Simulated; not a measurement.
# CaTe, a composed functional: a self-consistent calculation at fixed positions

Program: an electronic-structure code (development build), plane waves with its own PAW datasets. The cell is a known structure type with other elements put in, at an estimated volume. It was generated, and needn't be a real material.

## Input

Lengths are in Å, energies in eV and positions fractional. Keys for the starting density, mixing and convergence are left out.

```yaml
crystal:
  lattice:
    - [0.0, 3.159232, 3.159232]
    - [3.159232, 0.0, 3.159232]
    - [3.159232, 3.159232, 0.0]
  atoms:
    - { symbol: Ca, position: [0.0, 0.0, 0.0] }
    - { symbol: Te, position: [0.5, 0.5, 0.5] }
kpoints:
  mp_grid: { grid: [5, 5, 5], shift: [0.0, 0.0, 0.0] }
magnetization:
  spin_polarized: false
scf:
  occupations: { method: gaussian, width: 0.1615 }
  lower_state_search: "off"
hamiltonian:
  pseudopotentials: { kind: paw }
  xc: { exchange: r2scan, correlation: pbesol }
basis:
  ecutwfc: 500
```

## Result

- Free energy: -8833.5079 eV per cell, -4416.7539 eV per atom (its zero depends on the PAW datasets)
- Energy extrapolated to zero smearing: -8833.5079 eV per cell
- Valence electrons: 26
- k-points at the start of the run: 10
- Spin: not polarised

Electrons near each atom are the smooth valence density's integral over a sphere (radii in Å: Ca 1.40, Te 1.40). The spheres may overlap, only waves up to 11 Å⁻¹ are summed, and the values aren't ionic charges.

| Atom | Electrons |
|---|---|
| Ca 1 | 8.36 |
| Te 2 | 14.29 |

Long-wave Fourier components of the smooth valence density, as its integral over the cell times exp(-iG·r), in electrons:

| h k l | d, Å | Re | Im |
|---|---|---|---|
| 0 0 1 | 3.648 | -4.62 | 0.00 |
| 0 1 0 | 3.648 | -4.62 | 0.00 |
| 1 0 0 | 3.648 | -4.62 | 0.00 |
| 1 1 1 | 3.648 | -4.62 | 0.00 |
| 0 1 1 | 3.159 | 15.7 | 0.00 |
| 1 0 1 | 3.159 | 15.7 | 0.00 |
| 1 1 0 | 3.159 | 15.7 | 0.00 |
| 0 1 -1 | 2.234 | 11.0 | 0.00 |
| 1 0 -1 | 2.234 | 11.0 | 0.00 |
| 1 1 2 | 2.234 | 11.0 | 0.00 |
| 1 -1 0 | 2.234 | 11.0 | 0.00 |
| 1 2 1 | 2.234 | 11.0 | 0.00 |
| 2 1 1 | 2.234 | 11.0 | 0.00 |
| 0 1 2 | 1.905 | -2.16 | 0.00 |

This state isn't known to be the ground state.
